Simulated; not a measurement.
# La4Sb4Te4, r2SCAN: a self-consistent calculation at fixed positions

Program: an electronic-structure code (development build), plane waves with its own PAW datasets. The cell is a known structure type with other elements put in, at an estimated volume. It was generated, and needn't be a real material.

## Input

Lengths are in Å, energies in eV and positions fractional. Keys for the starting density, mixing and convergence are left out.

```yaml
crystal:
  lattice:
    - [8.125702, 0.0, 0.0]
    - [0.0, 4.326676, 0.0]
    - [0.0, 0.0, 10.680059]
  atoms:
    - { symbol: La, position: [0.22219, 0.25, 0.34357] }
    - { symbol: La, position: [0.27781, 0.75, 0.84357] }
    - { symbol: La, position: [0.72219, 0.25, 0.15643] }
    - { symbol: La, position: [0.77781, 0.75, 0.65643] }
    - { symbol: Sb, position: [0.08944, 0.25, 0.03845] }
    - { symbol: Sb, position: [0.41056, 0.75, 0.53845] }
    - { symbol: Sb, position: [0.58944, 0.25, 0.46155] }
    - { symbol: Sb, position: [0.91056, 0.75, 0.96155] }
    - { symbol: Te, position: [0.09344, 0.25, 0.65021] }
    - { symbol: Te, position: [0.40656, 0.75, 0.15021] }
    - { symbol: Te, position: [0.59344, 0.25, 0.84979] }
    - { symbol: Te, position: [0.90656, 0.75, 0.34979] }
kpoints:
  mp_grid: { grid: [3, 4, 2], shift: [0.0, 0.5, 0.5] }
magnetization:
  spin_polarized: false
scf:
  occupations: { method: fermi_dirac, width: 0.0164 }
  lower_state_search: "off"
hamiltonian:
  pseudopotentials: { kind: paw }
  xc: r2scan
basis:
  ecutwfc: 500
```

## Result

- Free energy: -79051.3607 eV per cell, -6587.6134 eV per atom (its zero depends on the PAW datasets)
- Energy extrapolated to zero smearing: -79051.3607 eV per cell
- Valence electrons: 168
- k-points at the start of the run: 4
- Spin: not polarised

Electrons near each atom are the smooth valence density's integral over a sphere (radii in Å: La 1.40, Sb 1.40, Te 1.40). The spheres may overlap, only waves up to 11 Å⁻¹ are summed, and the values aren't ionic charges.

| Atom | Electrons |
|---|---|
| La 1 | 8.14 |
| La 2 | 8.14 |
| La 3 | 8.14 |
| La 4 | 8.14 |
| Sb 5 | 13.27 |
| Sb 6 | 13.27 |
| Sb 7 | 13.27 |
| Sb 8 | 13.27 |
| Te 9 | 14.20 |
| Te 10 | 14.20 |
| Te 11 | 14.20 |
| Te 12 | 14.20 |

Long-wave Fourier components of the smooth valence density, as its integral over the cell times exp(-iG·r), in electrons:

| h k l | d, Å | Re | Im |
|---|---|---|---|
| 1 0 1 | 6.467 | 12.3 | 0.00 |
| 1 0 -1 | 6.467 | 12.3 | 0.00 |
| 0 0 2 | 5.340 | 15.6 | 0.00 |
| 1 0 2 | 4.463 | -13.6 | 0.00 |
| 1 0 -2 | 4.463 | 13.6 | 0.00 |
| 2 0 0 | 4.063 | 14.7 | 0.00 |
| 0 1 1 | 4.010 | 7.71 | 0.00 |
| 0 1 -1 | 4.010 | -7.71 | 0.00 |
| 2 0 1 | 3.797 | 18.4 | 0.00 |
| 2 0 -1 | 3.797 | -18.4 | 0.00 |
| 1 1 1 | 3.596 | 4.16 | 0.00 |
| 1 1 -1 | 3.596 | 4.16 | 0.00 |
| 1 -1 1 | 3.596 | -4.16 | 0.00 |
| 1 -1 -1 | 3.596 | -4.16 | 0.00 |

This state isn't known to be the ground state.
